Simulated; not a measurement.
# Pb4Cl8, PBEsol: a self-consistent calculation at fixed positions

Program: an electronic-structure code (development build), plane waves with its own PAW datasets. The cell is a slab in vacuum. It was generated, and needn't be a real material.

## Input

Lengths are in Å, energies in eV and positions fractional. Keys for the starting density, mixing and convergence are left out.

```yaml
crystal:
  lattice:
    - [7.55302, 0.0, 0.0]
    - [-0.129368, -8.950341, 0.0]
    - [0.0, 0.0, 17.94621181]
  atoms:
    - { symbol: Pb, position: [0.269382, 0.096943, 0.55887712] }
    - { symbol: Pb, position: [0.731586, 0.906343, 0.43491909] }
    - { symbol: Pb, position: [0.237674, 0.59566, 0.43791139] }
    - { symbol: Pb, position: [0.763673, 0.421764, 0.56937001] }
    - { symbol: Cl, position: [0.87455, 0.086473, 0.56632108] }
    - { symbol: Cl, position: [0.138289, 0.945174, 0.43157373] }
    - { symbol: Cl, position: [0.650649, 0.567844, 0.43529717] }
    - { symbol: Cl, position: [0.355846, 0.446453, 0.5563453] }
    - { symbol: Cl, position: [0.468175, 0.838604, 0.55688005] }
    - { symbol: Cl, position: [0.5321, 0.166923, 0.43062999] }
    - { symbol: Cl, position: [0.030485, 0.341431, 0.43695147] }
    - { symbol: Cl, position: [0.994782, 0.671705, 0.56060571] }
kpoints:
  mp_grid: { grid: [3, 2, 1], shift: [0.0, 0.0, 0.0] }
magnetization:
  spin_polarized: false
scf:
  occupations: { method: fermi_dirac }
hamiltonian:
  pseudopotentials: { kind: paw }
  xc: pbesol
basis:
  ecutwfc: 420
```

## Result

- Free energy: -55516.7036 eV per cell, -4626.3920 eV per atom (its zero depends on the PAW datasets)
- Energy extrapolated to zero smearing: -55516.7036 eV per cell
- Valence electrons: 112
- k-points at the start of the run: 4
- Spin: not polarised

Electrons near each atom are the smooth valence density's integral over a sphere (radii in Å: Pb 1.40, Cl 1.28). The spheres may overlap, only waves up to 11 Å⁻¹ are summed, and the values aren't ionic charges.

| Atom | Electrons |
|---|---|
| Pb 1 | 11.73 |
| Pb 2 | 11.70 |
| Pb 3 | 11.77 |
| Pb 4 | 11.70 |
| Cl 5 | 6.13 |
| Cl 6 | 6.13 |
| Cl 7 | 6.13 |
| Cl 8 | 6.16 |
| Cl 9 | 6.14 |
| Cl 10 | 6.12 |
| Cl 11 | 6.13 |
| Cl 12 | 6.13 |

Long-wave Fourier components of the smooth valence density, as its integral over the cell times exp(-iG·r), in electrons:

| h k l | d, Å | Re | Im |
|---|---|---|---|
| 0 0 1 | 17.946 | -101 | -0.99 |
| 0 0 2 | 8.973 | 72.0 | 1.45 |
| 0 1 0 | 8.950 | -0.96 | 0.46 |
| 0 1 1 | 8.009 | 6.60 | -1.71 |
| 0 1 -1 | 8.009 | -4.80 | 0.53 |
| 1 0 0 | 7.552 | 0.24 | -1.24 |
| 1 0 1 | 6.961 | -0.30 | 2.33 |
| 1 0 -1 | 6.961 | 0.12 | 0.89 |
| 0 1 2 | 6.337 | -10.7 | 2.59 |
| 0 1 -2 | 6.337 | 9.29 | -0.82 |
| 0 0 3 | 5.982 | -34.1 | -1.15 |
| 1 -1 0 | 5.814 | -2.09 | -0.05 |
| 1 0 2 | 5.778 | -0.18 | -3.57 |
| 1 0 -2 | 5.778 | -0.36 | -1.43 |

This state isn't known to be the ground state.
